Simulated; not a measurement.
# Li2Lu, PBE0: a self-consistent calculation at fixed positions

Program: an electronic-structure code (development build), plane waves with its own PAW datasets. The cell is a known structure type with other elements put in, at an estimated volume. It was generated, and needn't be a real material.

## Input

Lengths are in Å, energies in eV and positions fractional. Keys for the starting density, mixing and convergence are left out.

```yaml
crystal:
  lattice:
    - [0.0, 3.086606, 3.086606]
    - [3.086606, 0.0, 3.086606]
    - [3.086606, 3.086606, 0.0]
  atoms:
    - { symbol: Li, position: [0.25, 0.25, 0.25] }
    - { symbol: Li, position: [0.75, 0.75, 0.75] }
    - { symbol: Lu, position: [0.0, 0.0, 0.0] }
kpoints:
  mp_grid: { grid: [3, 3, 3], shift: [0, 0, 0] }
magnetization:
  spin_polarized: false
scf:
  occupations: { method: gaussian, width: 0.0181 }
hamiltonian:
  pseudopotentials: { kind: paw }
  xc: pbe0
basis:
  ecutwfc: 420
```

## Result

The hybrid ran on the mesh above. Its free energy and density were then corrected to a 5×5×5 mesh, by adding the change that a PBE run showed between the two meshes.

- Free energy: -15135.9778 eV per cell, -5045.3259 eV per atom (its zero depends on the PAW datasets)
- Valence electrons: 31
- k-points at the start of the run: 4
- Spin: not polarised

Electrons near each atom are the smooth valence density's integral over a sphere (radii in Å: Li 1.40, Lu 1.40). The spheres may overlap, only waves up to 11 Å⁻¹ are summed, and the values aren't ionic charges.

| Atom | Electrons |
|---|---|
| Li 1 | 2.97 |
| Li 2 | 2.97 |
| Lu 3 | 22.88 |

Long-wave Fourier components of the smooth valence density, as its integral over the cell times exp(-iG·r), in electrons:

| h k l | d, Å | Re | Im |
|---|---|---|---|
| 0 0 1 | 3.564 | 18.6 | 0.00 |
| 0 1 0 | 3.564 | 18.6 | 0.00 |
| 1 0 0 | 3.564 | 18.6 | 0.00 |
| 1 1 1 | 3.564 | 18.6 | 0.00 |
| 0 1 1 | 3.087 | 13.7 | 0.00 |
| 1 0 1 | 3.087 | 13.7 | 0.00 |
| 1 1 0 | 3.087 | 13.7 | 0.00 |
| 0 1 -1 | 2.183 | 16.8 | 0.00 |
| 1 0 -1 | 2.183 | 16.8 | 0.00 |
| 1 1 2 | 2.183 | 16.8 | 0.00 |
| 1 2 1 | 2.183 | 16.8 | 0.00 |
| 1 -1 0 | 2.183 | 16.8 | 0.00 |
| 2 1 1 | 2.183 | 16.8 | 0.00 |
| 0 1 2 | 1.861 | 11.6 | 0.00 |

This state isn't known to be the ground state.
